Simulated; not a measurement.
# Ga2O6La2, r2SCAN: a self-consistent calculation at fixed positions

Program: an electronic-structure code (development build), plane waves with its own PAW datasets. The cell is strained, with displaced atoms. It was generated, and needn't be a real material.

## Input

Lengths are in Å, energies in eV and positions fractional. Keys for the starting density, mixing and convergence are left out.

```yaml
crystal:
  lattice:
    - [2.798297, 1.604512, 4.510886]
    - [-2.788189, 1.595896, 4.507709]
    - [-0.002408, -3.227807, 4.519092]
  atoms:
    - { symbol: Ga, position: [0.987008, 0.010545, 0.010808] }
    - { symbol: Ga, position: [0.491155, 0.512772, 0.527708] }
    - { symbol: O, position: [0.833915, 0.677005, 0.246848] }
    - { symbol: O, position: [0.254049, 0.830932, 0.704979] }
    - { symbol: O, position: [0.687936, 0.232678, 0.817253] }
    - { symbol: O, position: [0.225278, 0.279544, 0.763276] }
    - { symbol: O, position: [0.764168, 0.190321, 0.280916] }
    - { symbol: O, position: [0.322083, 0.7699, 0.158373] }
    - { symbol: La, position: [0.282701, 0.167423, 0.266509] }
    - { symbol: La, position: [0.754679, 0.75744, 0.779825] }
kpoints:
  mp_grid: { grid: [4, 4, 4], shift: [0.0, 0.0, 0.5] }
magnetization:
  spin_polarized: false
scf:
  occupations: { method: fermi_dirac }
  lower_state_search: "off"
hamiltonian:
  pseudopotentials: { kind: paw }
  xc: r2scan
basis:
  ecutwfc: 500
```

## Result

- Free energy: -23533.6265 eV per cell, -2353.3627 eV per atom (its zero depends on the PAW datasets)
- Energy extrapolated to zero smearing: -23533.6265 eV per cell
- Valence electrons: 84
- k-points at the start of the run: 32
- Spin: not polarised

Electrons near each atom are the smooth valence density's integral over a sphere (radii in Å: Ga 1.40, O 0.95, La 1.40). The spheres may overlap, only waves up to 11 Å⁻¹ are summed, and the values aren't ionic charges.

| Atom | Electrons |
|---|---|
| Ga 1 | 13.39 |
| Ga 2 | 12.57 |
| O 3 | 5.72 |
| O 4 | 5.82 |
| O 5 | 5.80 |
| O 6 | 5.75 |
| O 7 | 5.77 |
| O 8 | 5.77 |
| La 9 | 8.28 |
| La 10 | 8.15 |

Long-wave Fourier components of the smooth valence density, as the integral over the cell of the density times exp(-iG·r), in electrons:

| h k l | d, Å | Re | Im |
|---|---|---|---|
| 1 0 0 | 4.558 | -1.71 | -0.15 |
| 0 0 1 | 4.553 | 3.89 | 1.21 |
| 0 1 0 | 4.544 | 6.15 | 0.14 |
| 1 1 1 | 4.513 | -1.87 | 1.45 |
| 0 1 1 | 3.940 | 17.9 | -3.03 |
| 1 0 1 | 3.937 | 18.4 | -0.78 |
| 1 1 0 | 3.923 | 16.9 | -2.44 |
| 1 -1 0 | 2.793 | 13.7 | -1.83 |
| 1 0 -1 | 2.793 | 12.8 | 5.00 |
| 0 1 -1 | 2.785 | 14.9 | 1.82 |
| 1 1 2 | 2.777 | 15.4 | -6.90 |
| 2 1 1 | 2.773 | 16.8 | -0.99 |
| 1 2 1 | 2.768 | 16.2 | -1.32 |
| 1 -1 -1 | 2.384 | -0.28 | -1.91 |

This state isn't known to be the ground state.
